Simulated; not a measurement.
# O4H2Bi2Ba2, a composed functional: a self-consistent calculation at fixed positions

Program: an electronic-structure code (development build), plane waves with its own PAW datasets. The cell is a known structure type with other elements put in, at an estimated volume. It was generated, and needn't be a real material.

## Input

Lengths are in Å, energies in eV and positions fractional. Keys for the starting density, mixing and convergence are left out.

```yaml
crystal:
  lattice:
    - [5.476363, 0.0, 0.0]
    - [2.738181, -6.347265, 0.0]
    - [0.0, 0.0, -5.269953]
  atoms:
    - { symbol: O, position: [0.251, 0.0, 0.0] }
    - { symbol: O, position: [0.749, 0.0, 0.5] }
    - { symbol: O, position: [0.749, 0.0, 0.0] }
    - { symbol: O, position: [0.251, 0.0, 0.5] }
    - { symbol: H, position: [0.748, 0.504, 0.75] }
    - { symbol: H, position: [0.252, 0.496, 0.25] }
    - { symbol: Bi, position: [0.0689, 0.8622, 0.75] }
    - { symbol: Bi, position: [0.9311, 0.1378, 0.25] }
    - { symbol: Ba, position: [0.3971, 0.2058, 0.75] }
    - { symbol: Ba, position: [0.6029, 0.7942, 0.25] }
kpoints:
  mp_grid: { grid: [2, 2, 2], shift: [0, 0, 0] }
magnetization:
  spin_polarized: false
scf:
  occupations: { method: fermi_dirac }
hamiltonian:
  pseudopotentials: { kind: paw }
  xc: { preset: r2scan0, exx: 0.237 }
basis:
  ecutwfc: 500
```

## Result

The hybrid ran on the mesh above. Its free energy and density were then corrected to a 4×3×4 mesh, by adding the change that an r2SCAN run showed between the two meshes.

- Free energy: -39050.6818 eV per cell, -3905.0682 eV per atom (its zero depends on the PAW datasets)
- Valence electrons: 76
- k-points at the start of the run: 6
- Spin: not polarised

Electrons near each atom are the smooth valence density's integral over a sphere (radii in Å: O 0.95, H 0.66, Bi 1.40, Ba 1.40). The spheres may overlap, only waves up to 11 Å⁻¹ are summed, and the values aren't ionic charges.

| Atom | Electrons |
|---|---|
| O 1 | 5.91 |
| O 2 | 5.91 |
| O 3 | 5.91 |
| O 4 | 5.91 |
| H 5 | 0.57 |
| H 6 | 0.57 |
| Bi 7 | 13.09 |
| Bi 8 | 13.09 |
| Ba 9 | 7.66 |
| Ba 10 | 7.66 |

Long-wave Fourier components of the smooth valence density, as its integral over the cell times exp(-iG·r), in electrons:

| h k l | d, Å | Re | Im |
|---|---|---|---|
| 0 1 0 | 6.347 | 41.0 | 0.00 |
| 1 0 0 | 5.028 | 9.99 | 0.00 |
| 1 1 0 | 5.028 | 9.99 | 0.00 |
| 0 1 1 | 4.055 | -5.11 | 0.00 |
| 0 1 -1 | 4.055 | 5.11 | 0.00 |
| 1 0 1 | 3.638 | 11.8 | 0.00 |
| 1 0 -1 | 3.638 | -11.8 | 0.00 |
| 1 1 1 | 3.638 | -11.8 | 0.00 |
| 1 1 -1 | 3.638 | 11.8 | 0.00 |
| 1 2 0 | 3.348 | 7.44 | 0.00 |
| 1 -1 0 | 3.348 | 7.44 | 0.00 |
| 0 2 0 | 3.174 | 11.2 | 0.00 |
| 1 2 1 | 2.826 | -21.7 | 0.00 |
| 1 2 -1 | 2.826 | 21.7 | 0.00 |

This state isn't known to be the ground state.
